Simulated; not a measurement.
# MgCu2S2, r2SCAN: a self-consistent calculation at fixed positions

Program: an electronic-structure code (development build), plane waves with its own PAW datasets. The cell is a known structure type with other elements put in, then strained and with its atoms displaced. It was generated, and needn't be a real material.

## Input

Lengths are in Å, energies in eV and positions fractional. Keys for the starting density, mixing and convergence are left out.

```yaml
crystal:
  lattice:
    - [0.036701, 3.549271, -0.046882]
    - [3.527014, 0.036701, -0.046026]
    - [1.863373, 1.876018, -6.305839]
  atoms:
    - { symbol: Mg, position: [0.008822, 0.004049, 0.998811] }
    - { symbol: Cu, position: [0.758191, 0.257782, 0.495729] }
    - { symbol: Cu, position: [0.259947, 0.739225, 0.492321] }
    - { symbol: S, position: [0.356875, 0.355847, 0.284955] }
    - { symbol: S, position: [0.639167, 0.635408, 0.716208] }
kpoints:
  mp_grid: { grid: [5, 5, 3], shift: [0.5, 0.0, 0.5] }
magnetization:
  spin_polarized: false
scf:
  occupations: { method: fermi_dirac }
  lower_state_search: "off"
hamiltonian:
  pseudopotentials: { kind: paw }
  xc: r2scan
basis:
  ecutwfc: 500
```

## Result

- Free energy: -17001.9964 eV per cell, -3400.3993 eV per atom (its zero depends on the PAW datasets)
- Energy extrapolated to zero smearing: -17001.9897 eV per cell
- Valence electrons: 60
- k-points at the start of the run: 38
- Spin: not polarised

Electrons near each atom are the smooth valence density's integral over a sphere (radii in Å: Mg 1.40, Cu 1.40, S 1.32). The spheres may overlap, only waves up to 11 Å⁻¹ are summed, and the values aren't ionic charges.

| Atom | Electrons |
|---|---|
| Mg 1 | 8.52 |
| Cu 2 | 19.36 |
| Cu 3 | 19.36 |
| S 4 | 5.75 |
| S 5 | 5.64 |

Long-wave Fourier components of the smooth valence density, as its integral over the cell times exp(-iG·r), in electrons:

| h k l | d, Å | Re | Im |
|---|---|---|---|
| 0 0 1 | 6.256 | -28.7 | -1.25 |
| 1 0 1 | 3.437 | 3.10 | -0.39 |
| 0 1 1 | 3.416 | 5.45 | -0.13 |
| 1 0 0 | 3.390 | 3.05 | -0.46 |
| 0 1 0 | 3.371 | 1.40 | -0.32 |
| 0 0 2 | 3.128 | 31.5 | 2.39 |
| 1 0 2 | 2.738 | 11.1 | -0.24 |
| 0 1 2 | 2.727 | 8.42 | -0.18 |
| 1 0 -1 | 2.668 | 10.8 | -0.41 |
| 0 1 -1 | 2.659 | 11.6 | -0.15 |
| 1 1 1 | 2.526 | -16.6 | -0.07 |
| 1 -1 0 | 2.476 | -16.4 | 1.51 |
| 1 1 2 | 2.373 | 31.3 | 0.26 |
| 1 1 0 | 2.313 | 31.0 | -1.74 |

This state isn't known to be the ground state.
